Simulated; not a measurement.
# Na6Ni2P4, BLYP: a self-consistent calculation at fixed positions

Program: an electronic-structure code (development build), plane waves with its own PAW datasets. The cell is a known structure type with other elements put in, then strained and with its atoms displaced. It was generated, and needn't be a real material.

## Input

Lengths are in Å, energies in eV and positions fractional. Keys for the starting density, mixing and convergence are left out.

```yaml
crystal:
  lattice:
    - [0.190461, 0.06626, 5.906517]
    - [6.470674, -0.041886, 0.212275]
    - [3.099308, 6.530911, -2.775192]
  atoms:
    - { symbol: Na, position: [0.259151, 0.513534, 0.005257] }
    - { symbol: Na, position: [0.722989, 0.50737, 0.996494] }
    - { symbol: Ni, position: [0.24735, 0.003402, 0.00867] }
    - { symbol: Ni, position: [0.752615, 0.002207, 0.987498] }
    - { symbol: P, position: [0.097522, 0.089907, 0.207924] }
    - { symbol: P, position: [0.893229, 0.908054, 0.79988] }
    - { symbol: P, position: [0.400768, 0.284432, 0.80674] }
    - { symbol: P, position: [0.604745, 0.698737, 0.202335] }
    - { symbol: Na, position: [0.295167, 0.009557, 0.615592] }
    - { symbol: Na, position: [0.682104, 0.002044, 0.376363] }
    - { symbol: Na, position: [0.196257, 0.60267, 0.385981] }
    - { symbol: Na, position: [0.786746, 0.383734, 0.611421] }
kpoints:
  mp_grid: { grid: [4, 3, 3], shift: [0.5, 0.0, 0.5] }
magnetization:
  spin_polarized: false
scf:
  occupations: { method: gaussian, width: 0.0246 }
  lower_state_search: "off"
hamiltonian:
  pseudopotentials: { kind: paw }
  xc: blyp
basis:
  ecutwfc: 420
```

## Result

- Free energy: -23675.8472 eV per cell, -1972.9873 eV per atom (its zero depends on the PAW datasets)
- Energy extrapolated to zero smearing: -23675.8448 eV per cell
- Valence electrons: 110
- k-points at the start of the run: 18
- Spin: not polarised

Electrons near each atom are the smooth valence density's integral over a sphere (radii in Å: Na 1.40, Ni 1.38, P 1.39). The spheres may overlap, only waves up to 11 Å⁻¹ are summed, and the values aren't ionic charges.

| Atom | Electrons |
|---|---|
| Na 1 | 8.42 |
| Na 2 | 8.44 |
| Ni 3 | 17.69 |
| Ni 4 | 17.79 |
| P 5 | 4.48 |
| P 6 | 4.58 |
| P 7 | 4.50 |
| P 8 | 4.46 |
| Na 9 | 8.33 |
| Na 10 | 8.30 |
| Na 11 | 8.29 |
| Na 12 | 8.31 |

Long-wave Fourier components of the smooth valence density, as its integral over the cell times exp(-iG·r), in electrons:

| h k l | d, Å | Re | Im |
|---|---|---|---|
| 0 0 1 | 6.583 | 30.7 | -0.26 |
| 0 1 0 | 5.831 | 25.3 | -0.70 |
| 0 1 1 | 5.768 | 25.9 | 2.11 |
| 1 0 0 | 5.427 | -2.33 | 0.04 |
| 1 0 -1 | 5.336 | 1.52 | 0.14 |
| 1 1 0 | 4.503 | 2.67 | 0.32 |
| 1 -1 -1 | 4.220 | 1.63 | -0.16 |
| 1 1 1 | 3.731 | 8.18 | 1.12 |
| 1 1 -1 | 3.704 | -4.66 | -0.69 |
| 0 1 -1 | 3.654 | 5.34 | 0.38 |
| 0 1 2 | 3.607 | 3.56 | 0.90 |
| 1 -1 0 | 3.594 | -5.15 | -0.63 |
| 1 0 1 | 3.560 | -2.89 | 0.31 |
| 1 -1 -2 | 3.513 | 15.1 | 0.55 |

This state isn't known to be the ground state.
